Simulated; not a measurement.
# TiSe2, a composed functional: a self-consistent calculation at fixed positions

Program: an electronic-structure code (development build), plane waves with its own PAW datasets. The cell is a known structure type with other elements put in, at an estimated volume. It was generated, and needn't be a real material.

## Input

Lengths are in Å, energies in eV and positions fractional. Keys for the starting density, mixing and convergence are left out.

```yaml
crystal:
  lattice:
    - [3.287077, 0.0, 0.0]
    - [-1.643538, 2.846694, 0.0]
    - [0.0, -1.897792, 6.415243]
  atoms:
    - { symbol: Ti, position: [0.0, 0.0, 0.0] }
    - { symbol: Se, position: [0.2497, 0.4994, 0.7491] }
    - { symbol: Se, position: [0.419, 0.838, 0.257] }
kpoints:
  mp_grid: { grid: [4, 4, 2], shift: [0, 0, 0] }
magnetization:
  spin_polarized: false
scf:
  occupations: { method: fermi_dirac }
hamiltonian:
  pseudopotentials: { kind: paw }
  xc: { exchange: pbesol, correlation: pbesol, exx: { coeff: 0.356 } }
basis:
  ecutwfc: 420
```

## Result

The hybrid ran on the mesh above. Its free energy and density were then corrected to a 6×7×3 mesh, by adding the change that a PBEsol run showed between the two meshes.

- Free energy: -13376.1619 eV per cell, -4458.7206 eV per atom (its zero depends on the PAW datasets)
- Valence electrons: 44
- k-points at the start of the run: 14
- Spin: not polarised

Electrons near each atom are the smooth valence density's integral over a sphere (radii in Å: Ti 1.40, Se 1.40). The spheres may overlap, only waves up to 11 Å⁻¹ are summed, and the values aren't ionic charges.

| Atom | Electrons |
|---|---|
| Ti 1 | 11.18 |
| Se 2 | 15.22 |
| Se 3 | 15.19 |

Long-wave Fourier components of the smooth valence density, as its integral over the cell times exp(-iG·r), in electrons:

| h k l | d, Å | Re | Im |
|---|---|---|---|
| 0 0 1 | 6.415 | 9.71 | 0.01 |
| 0 0 2 | 3.208 | -15.1 | 0.87 |
| 0 1 -1 | 2.816 | -2.24 | 15.6 |
| 1 -1 0 | 2.816 | -2.24 | 15.6 |
| 1 0 0 | 2.816 | -2.24 | -15.6 |
| 0 1 0 | 2.730 | 1.81 | 8.74 |
| 1 0 -1 | 2.730 | 1.81 | -8.74 |
| 1 -1 1 | 2.730 | 1.81 | 8.74 |
| 0 1 -2 | 2.450 | 11.2 | -8.35 |
| 1 -1 -1 | 2.450 | 11.2 | -8.36 |
| 1 0 1 | 2.450 | 11.2 | 8.36 |
| 0 1 1 | 2.289 | 13.0 | -13.7 |
| 1 0 -2 | 2.289 | 13.0 | 13.7 |
| 1 -1 2 | 2.289 | 13.0 | -13.7 |

This state isn't known to be the ground state.
